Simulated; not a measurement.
# S4Cu2Sc2, LDA: a self-consistent calculation at fixed positions

Program: an electronic-structure code (development build), plane waves with its own PAW datasets. The cell is disordered. It was generated, and needn't be a real material.

## Input

Lengths are in Å, energies in eV and positions fractional. Keys for the starting density, mixing and convergence are left out.

```yaml
crystal:
  lattice:
    - [6.099812, -0.644816, 1.322886]
    - [0.736389, 4.971566, -0.247306]
    - [-0.689565, -0.117462, 5.20169]
  atoms:
    - { symbol: S, position: [0.63673, 0.912436, 0.257034] }
    - { symbol: S, position: [0.665522, 0.245727, 0.602819] }
    - { symbol: S, position: [0.317139, 0.471776, 0.707675] }
    - { symbol: S, position: [0.047476, 0.645643, 0.079638] }
    - { symbol: Cu, position: [0.897075, 0.182334, 0.981632] }
    - { symbol: Cu, position: [0.135473, 0.157019, 0.400577] }
    - { symbol: Sc, position: [0.900284, 0.701271, 0.599875] }
    - { symbol: Sc, position: [0.358146, 0.983065, 0.886222] }
kpoints:
  mp_grid: { grid: [3, 4, 4], shift: [0.0, 0.0, 0.5] }
magnetization:
  spin_polarized: false
scf:
  occupations: { method: fermi_dirac, width: 0.0643 }
  lower_state_search: "off"
hamiltonian:
  pseudopotentials: { kind: paw }
  xc: lda
basis:
  ecutwfc: 420
```

## Result

- Free energy: -20769.8170 eV per cell, -2596.2271 eV per atom (its zero depends on the PAW datasets)
- Energy extrapolated to zero smearing: -20769.7721 eV per cell
- Valence electrons: 84
- k-points at the start of the run: 24
- Spin: not polarised

Electrons near each atom are the smooth valence density's integral over a sphere (radii in Å: S 1.32, Cu 1.40, Sc 1.40). The spheres may overlap, only waves up to 11 Å⁻¹ are summed, and the values aren't ionic charges.

| Atom | Electrons |
|---|---|
| S 1 | 5.18 |
| S 2 | 5.26 |
| S 3 | 5.27 |
| S 4 | 5.20 |
| Cu 5 | 18.27 |
| Cu 6 | 18.23 |
| Sc 7 | 9.36 |
| Sc 8 | 9.40 |

Long-wave Fourier components of the smooth valence density, as the integral over the cell of the density times exp(-iG·r), in electrons:

| h k l | d, Å | Re | Im |
|---|---|---|---|
| 1 0 0 | 6.248 | 24.5 | -2.43 |
| 0 0 1 | 5.207 | 1.68 | 3.07 |
| 0 1 0 | 5.008 | 19.2 | -20.0 |
| 1 0 1 | 4.183 | -2.51 | 2.39 |
| 1 1 0 | 3.983 | -1.03 | -15.0 |
| 1 0 -1 | 3.840 | 3.97 | 14.7 |
| 1 -1 0 | 3.837 | 4.86 | 8.09 |
| 0 1 -1 | 3.790 | 10.3 | 2.77 |
| 0 1 1 | 3.453 | 0.45 | -9.19 |
| 1 -1 1 | 3.291 | -14.2 | 4.10 |
| 1 1 -1 | 3.192 | 22.6 | -6.06 |
| 1 1 1 | 3.135 | 7.22 | 1.32 |
| 2 0 0 | 3.124 | 1.51 | 7.42 |
| 1 -1 -1 | 2.920 | -26.2 | 21.8 |

This state isn't known to be the ground state.
